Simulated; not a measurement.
# EuAs2Nb2, LDA +U: a self-consistent calculation at fixed positions

Program: an electronic-structure code (development build), plane waves with its own PAW datasets. The cell is a known structure type with other elements put in, then strained and with its atoms displaced. It was generated, and needn't be a real material.

## Input

Lengths are in Å, energies in eV and positions fractional. Keys for the starting density, mixing and convergence are left out.

```yaml
crystal:
  lattice:
    - [2.187882, 3.804589, 0.002745]
    - [-2.192904, 3.807488, 0.010648]
    - [-0.013419, 0.013128, 7.455146]
  atoms:
    - { symbol: Eu, position: [0.041521, 0.982277, 0.995495] }
    - { symbol: As, position: [0.303269, 0.328209, 0.303158] }
    - { symbol: As, position: [0.671554, 0.681125, 0.717636] }
    - { symbol: Nb, position: [0.394366, 0.256312, 0.608954] }
    - { symbol: Nb, position: [0.689025, 0.680567, 0.364182] }
kpoints:
  mp_grid: { grid: [5, 5, 3], shift: [0.5, 0.5, 0.0] }
magnetization:
  spin_polarized: false
scf:
  occupations: { method: fermi_dirac }
hamiltonian:
  pseudopotentials: { kind: paw }
  xc: lda
  hubbard:
    projectors: all-electron-ortho-atomic
    sites: [{ species: As, l: p, u_eff: 3.51 }]
basis:
  ecutwfc: 420
```

## Result

- Free energy: -26987.7094 eV per cell, -5397.5419 eV per atom (its zero depends on the PAW datasets)
- Energy extrapolated to zero smearing: -26987.2169 eV per cell
- Valence electrons: 73
- k-points at the start of the run: 38
- Spin: not polarised

Electrons near each atom are the smooth valence density's integral over a sphere (radii in Å: Eu 1.40, As 1.40, Nb 1.40). The spheres may overlap, only waves up to 11 Å⁻¹ are summed, and the values aren't ionic charges.

| Atom | Electrons |
|---|---|
| Eu 1 | 14.64 |
| As 2 | 14.68 |
| As 3 | 14.43 |
| Nb 4 | 11.52 |
| Nb 5 | 11.41 |

Eigenvalues of the Hubbard occupation matrices (for one spin):

- As 2 4p: 0.60 0.62 0.63
- As 3 4p: 0.62 0.63 0.64

Long-wave Fourier components of the smooth valence density, as its integral over the cell times exp(-iG·r), in electrons:

| h k l | d, Å | Re | Im |
|---|---|---|---|
| 0 0 1 | 7.455 | -8.78 | -0.49 |
| 1 1 0 | 3.806 | -14.2 | -1.78 |
| 0 1 0 | 3.799 | -2.75 | 0.81 |
| 1 0 0 | 3.795 | -8.04 | -1.06 |
| 0 0 2 | 3.728 | -7.55 | 3.30 |
| 1 1 1 | 3.395 | 29.2 | -1.65 |
| 0 1 1 | 3.392 | 6.75 | 6.67 |
| 1 1 -1 | 3.385 | 13.2 | -5.60 |
| 1 0 -1 | 3.384 | 29.8 | 0.73 |
| 1 0 1 | 3.380 | 8.29 | -5.36 |
| 0 1 -1 | 3.378 | 24.1 | 0.77 |
| 1 1 2 | 2.668 | 20.2 | -0.12 |
| 0 1 2 | 2.667 | 13.3 | -5.21 |
| 1 0 -2 | 2.661 | 14.1 | -6.94 |

This state isn't known to be the ground state.
